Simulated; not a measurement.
# Zr8O24Ba8, r2SCAN +U: a self-consistent calculation at fixed positions

Program: an electronic-structure code (development build), plane waves with its own PAW datasets. The cell is a crystal's, with a point defect. It was generated, and needn't be a real material.

## Input

Lengths are in Å, energies in eV and positions fractional. Keys for the starting density, mixing and convergence are left out.

```yaml
crystal:
  lattice:
    - [8.47108368, 0.0, 0.0]
    - [0.0, 8.47108368, 0.0]
    - [0.0, 0.0, 8.47108368]
  atoms:
    - { symbol: Zr, position: [0.0, 0.0, 0.0] }
    - { symbol: Zr, position: [0.0, 0.0, 0.5] }
    - { symbol: Zr, position: [0.0, 0.5, 0.0] }
    - { symbol: Zr, position: [0.0, 0.5, 0.5] }
    - { symbol: Zr, position: [0.5, 0.0, 0.0] }
    - { symbol: Zr, position: [0.5, 0.0, 0.5] }
    - { symbol: Zr, position: [0.5, 0.5, 0.011039206] }
    - { symbol: Zr, position: [0.5, 0.5, 0.488960794] }
    - { symbol: O, position: [0.25, 0.0, 0.0] }
    - { symbol: O, position: [0.25, 0.0, 0.5] }
    - { symbol: O, position: [0.25, 0.5, 0.0] }
    - { symbol: O, position: [0.25, 0.5, 0.5] }
    - { symbol: O, position: [0.75, 0.0, 0.0] }
    - { symbol: O, position: [0.75, 0.0, 0.5] }
    - { symbol: O, position: [0.75, 0.5, 0.0] }
    - { symbol: O, position: [0.75, 0.5, 0.5] }
    - { symbol: O, position: [0.0, 0.25, 0.0] }
    - { symbol: O, position: [0.0, 0.25, 0.5] }
    - { symbol: O, position: [0.0, 0.75, 0.0] }
    - { symbol: O, position: [0.0, 0.75, 0.5] }
    - { symbol: O, position: [0.5, 0.25, 0.0] }
    - { symbol: O, position: [0.5, 0.25, 0.5] }
    - { symbol: O, position: [0.5, 0.75, 0.0] }
    - { symbol: O, position: [0.5, 0.75, 0.5] }
    - { symbol: O, position: [0.0, 0.0, 0.25] }
    - { symbol: O, position: [0.0, 0.0, 0.75] }
    - { symbol: O, position: [0.0, 0.5, 0.25] }
    - { symbol: O, position: [0.0, 0.5, 0.75] }
    - { symbol: O, position: [0.5, 0.0, 0.25] }
    - { symbol: O, position: [0.5, 0.0, 0.75] }
    - { symbol: O, position: [0.5, 0.5, 0.25] }
    - { symbol: O, position: [0.5, 0.5, 0.75], spin: 1.0 }
    - { symbol: Ba, position: [0.25, 0.25, 0.25] }
    - { symbol: Ba, position: [0.25, 0.25, 0.75] }
    - { symbol: Ba, position: [0.25, 0.75, 0.25] }
    - { symbol: Ba, position: [0.25, 0.75, 0.75] }
    - { symbol: Ba, position: [0.75, 0.25, 0.25] }
    - { symbol: Ba, position: [0.75, 0.25, 0.75] }
    - { symbol: Ba, position: [0.75, 0.75, 0.25] }
    - { symbol: Ba, position: [0.75, 0.75, 0.75] }
kpoints:
  mp_grid: { grid: [2, 2, 2], shift: [0.0, 0.0, 0.0] }
magnetization:
  spin_polarized: true
scf:
  occupations: { method: fermi_dirac }
hamiltonian:
  pseudopotentials: { kind: paw }
  xc: r2scan
  hubbard:
    projectors: all-electron-ortho-atomic
    sites: [{ species: O, l: p, u_eff: 5.42 }]
basis:
  ecutwfc: 500
total_charge: 1
```

## Result

- Free energy: -94967.5020 eV per cell, -2374.1876 eV per atom (its zero depends on the PAW datasets)
- Energy extrapolated to zero smearing: -94967.5019 eV per cell
- Valence electrons: 319
- k-points at the start of the run: 8 (the crystal's symmetry wasn't imposed)
- Spin: collinear

Electrons near each atom are the smooth valence density's integral over a sphere (radii in Å: Zr 1.40, O 0.95, Ba 1.40). The spheres may overlap, only waves up to 11 Å⁻¹ are summed, and the values aren't ionic charges. The spin moments are the program's own, from other spheres that don't overlap.

| Atom | Electrons | Spin moment, μB |
|---|---|---|
| Zr 1 | 10.12 | 0.00 |
| Zr 2 | 10.12 | 0.00 |
| Zr 3 | 10.12 | 0.00 |
| Zr 4 | 10.12 | 0.00 |
| Zr 5 | 10.12 | 0.00 |
| Zr 6 | 10.12 | 0.00 |
| Zr 7 | 10.17 | -0.01 |
| Zr 8 | 10.17 | -0.01 |
| O 9 | 5.81 | 0.00 |
| O 10 | 5.81 | 0.00 |
| O 11 | 5.81 | 0.01 |
| O 12 | 5.81 | 0.01 |
| O 13 | 5.81 | 0.00 |
| O 14 | 5.81 | 0.00 |
| O 15 | 5.81 | 0.01 |
| O 16 | 5.81 | 0.01 |
| O 17 | 5.81 | 0.00 |
| O 18 | 5.81 | 0.00 |
| O 19 | 5.81 | 0.00 |
| O 20 | 5.81 | 0.00 |
| O 21 | 5.81 | 0.01 |
| O 22 | 5.81 | 0.01 |
| O 23 | 5.81 | 0.01 |
| O 24 | 5.81 | 0.01 |
| O 25 | 5.81 | 0.00 |
| O 26 | 5.81 | 0.00 |
| O 27 | 5.81 | 0.00 |
| O 28 | 5.81 | 0.00 |
| O 29 | 5.81 | 0.00 |
| O 30 | 5.81 | 0.00 |
| O 31 | 5.87 | 0.00 |
| O 32 | 5.54 | 0.82 |
| Ba 33 | 7.32 | 0.00 |
| Ba 34 | 7.32 | 0.01 |
| Ba 35 | 7.32 | 0.00 |
| Ba 36 | 7.32 | 0.00 |
| Ba 37 | 7.32 | 0.00 |
| Ba 38 | 7.32 | 0.00 |
| Ba 39 | 7.32 | 0.00 |
| Ba 40 | 7.32 | 0.01 |

Long-wave Fourier components of the smooth valence density, as its integral over the cell times exp(-iG·r), in electrons:

| h k l | d, Å | Re | Im |
|---|---|---|---|
| 0 0 1 | 8.471 | 0.00 | -1.64 |
| 0 1 0 | 8.471 | 0.31 | 0.00 |
| 1 0 0 | 8.471 | 0.31 | 0.00 |
| 0 1 1 | 5.990 | 0.00 | 1.53 |
| 0 1 -1 | 5.990 | 0.00 | -1.53 |
| 1 0 1 | 5.990 | 0.00 | 1.53 |
| 1 0 -1 | 5.990 | 0.00 | -1.52 |
| 1 1 0 | 5.990 | -0.28 | 0.00 |
| 1 -1 0 | 5.990 | -0.36 | 0.00 |
| 1 1 1 | 4.891 | 0.00 | -1.40 |
| 1 1 -1 | 4.891 | 0.00 | 1.40 |
| 1 -1 1 | 4.891 | 0.00 | -1.49 |
| 1 -1 -1 | 4.891 | 0.00 | 1.49 |
| 0 0 2 | 4.236 | 61.9 | 0.00 |

This state isn't known to be the ground state.
